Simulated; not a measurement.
# NdSe2, PBE: a self-consistent calculation at fixed positions

Program: an electronic-structure code (development build), plane waves with its own PAW datasets. The cell is a crystal's, with a point defect. It was generated, and needn't be a real material.

## Input

Lengths are in Å, energies in eV and positions fractional. Keys for the starting density, mixing and convergence are left out.

```yaml
crystal:
  lattice:
    - [-2.963772, 0.005631, 2.970789]
    - [2.980041, -0.006358, 2.987059]
    - [-0.011989, 5.91609, -0.000727]
  atoms:
    - { symbol: Nd, position: [0.030473, 0.999029, 0.993631] }
    - { symbol: Se, position: [0.016627, 0.999523, 0.486464] }
    - { symbol: Se, position: [0.507699, 0.504383, 0.005979] }
kpoints:
  mp_grid: { grid: [4, 4, 3], shift: [0.5, 0.5, 0.0] }
magnetization:
  spin_polarized: true
scf:
  occupations: { method: fermi_dirac }
hamiltonian:
  pseudopotentials: { kind: paw }
  xc: pbe
basis:
  ecutwfc: 420
```

## Result

- Free energy: -18272.5966 eV per cell, -6090.8655 eV per atom (its zero depends on the PAW datasets)
- Energy extrapolated to zero smearing: -18272.5324 eV per cell
- Valence electrons: 46
- k-points at the start of the run: 24
- Spin: collinear
- Total spin moment of the cell: about 2.0 μB

Electrons near each atom are the smooth valence density's integral over a sphere (radii in Å: Nd 1.40, Se 1.40). The spheres may overlap, only waves up to 11 Å⁻¹ are summed, and the values aren't ionic charges. The spin moments are the program's own, from other spheres that don't overlap.

| Atom | Electrons | Spin moment, μB |
|---|---|---|
| Nd 1 | 11.44 | 3.09 |
| Se 2 | 14.82 | -0.66 |
| Se 3 | 15.08 | -0.20 |

Long-wave Fourier components of the smooth valence density, as its integral over the cell times exp(-iG·r), in electrons:

| h k l | d, Å | Re | Im |
|---|---|---|---|
| 0 0 1 | 5.916 | 11.0 | -1.33 |
| 0 1 0 | 4.219 | 8.97 | 0.46 |
| 1 0 0 | 4.196 | 8.71 | -2.46 |
| 0 1 -1 | 3.440 | -15.9 | 0.61 |
| 0 1 1 | 3.430 | -15.9 | 0.07 |
| 1 0 1 | 3.427 | -16.0 | 0.06 |
| 1 0 -1 | 3.418 | -15.9 | 0.60 |
| 1 1 0 | 2.979 | 28.0 | -3.12 |
| 1 -1 0 | 2.972 | 28.0 | -2.65 |
| 0 0 2 | 2.958 | 27.8 | 1.51 |
| 1 1 -1 | 2.661 | 5.65 | 0.21 |
| 1 1 1 | 2.660 | 5.50 | -1.77 |
| 1 -1 1 | 2.660 | 5.53 | -1.22 |
| 1 -1 -1 | 2.651 | 5.62 | 0.76 |

This state isn't known to be the ground state. An open f shell has many self-consistent states, and a run often ends in a higher one.
